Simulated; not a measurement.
# Sr2As4Cu8, PBE: a self-consistent calculation at fixed positions

Program: an electronic-structure code (development build), plane waves with its own PAW datasets. The cell is a slab in vacuum. It was generated, and needn't be a real material.

## Input

Lengths are in Å, energies in eV and positions fractional. Keys for the starting density, mixing and convergence are left out.

```yaml
crystal:
  lattice:
    - [8.358815, 0.0, 0.0]
    - [-1.146575, -4.103076, 0.0]
    - [0.0, 0.0, 21.8232517]
  atoms:
    - { symbol: Sr, position: [0.938626, 0.393853, 0.46905275] }
    - { symbol: Sr, position: [0.839037, 0.862305, 0.63091046] }
    - { symbol: As, position: [0.725803, 0.262134, 0.34391468] }
    - { symbol: As, position: [0.650523, 0.749877, 0.50026938] }
    - { symbol: As, position: [0.22081, 0.042846, 0.42638429] }
    - { symbol: As, position: [0.115475, 0.486155, 0.59087696] }
    - { symbol: Cu, position: [0.360351, 0.602913, 0.48888507] }
    - { symbol: Cu, position: [0.270333, 0.049981, 0.65608532] }
    - { symbol: Cu, position: [0.500035, 0.145894, 0.44159289] }
    - { symbol: Cu, position: [0.423182, 0.670667, 0.60547638] }
    - { symbol: Cu, position: [0.279178, 0.548833, 0.3700625] }
    - { symbol: Cu, position: [0.216949, 0.052868, 0.54122428] }
    - { symbol: Cu, position: [0.637218, 0.727775, 0.39062018] }
    - { symbol: Cu, position: [0.576703, 0.224784, 0.55863292] }
kpoints:
  mp_grid: { grid: [3, 5, 1], shift: [0.5, 0.0, 0.0] }
magnetization:
  spin_polarized: false
scf:
  occupations: { method: fermi_dirac }
hamiltonian:
  pseudopotentials: { kind: paw }
  xc: pbe
basis:
  ecutwfc: 420
```

## Result

- Free energy: -79513.3789 eV per cell, -5679.5271 eV per atom (its zero depends on the PAW datasets)
- Energy extrapolated to zero smearing: -79513.2865 eV per cell
- Valence electrons: 232
- k-points at the start of the run: 8
- Spin: not polarised

Electrons near each atom are the smooth valence density's integral over a sphere (radii in Å: Sr 1.40, As 1.40, Cu 1.40). The spheres may overlap, only waves up to 11 Å⁻¹ are summed, and the values aren't ionic charges.

| Atom | Electrons |
|---|---|
| Sr 1 | 8.05 |
| Sr 2 | 7.97 |
| As 3 | 13.83 |
| As 4 | 14.21 |
| As 5 | 14.21 |
| As 6 | 14.11 |
| Cu 7 | 18.66 |
| Cu 8 | 18.18 |
| Cu 9 | 18.69 |
| Cu 10 | 18.40 |
| Cu 11 | 18.24 |
| Cu 12 | 18.59 |
| Cu 13 | 18.57 |
| Cu 14 | 18.44 |

Long-wave Fourier components of the smooth valence density, as its integral over the cell times exp(-iG·r), in electrons:

| h k l | d, Å | Re | Im |
|---|---|---|---|
| 0 0 1 | 21.823 | -191 | -0.64 |
| 0 0 2 | 10.912 | 93.6 | 0.90 |
| 1 0 0 | 8.050 | -60.6 | -41.3 |
| 1 0 1 | 7.553 | 74.8 | 42.9 |
| 1 0 -1 | 7.553 | 30.2 | 25.9 |
| 0 0 3 | 7.274 | -0.70 | -0.16 |
| 1 0 2 | 6.478 | -58.4 | -30.1 |
| 1 0 -2 | 6.478 | -6.98 | -5.22 |
| 0 0 4 | 5.456 | -42.5 | -2.03 |
| 1 0 3 | 5.397 | 20.1 | 10.6 |
| 1 0 -3 | 5.397 | 1.43 | -10.2 |
| 1 0 4 | 4.516 | 14.4 | 4.69 |
| 1 0 -4 | 4.516 | -5.81 | 14.3 |
| 0 0 5 | 4.365 | 33.2 | 4.95 |

This state isn't known to be the ground state.
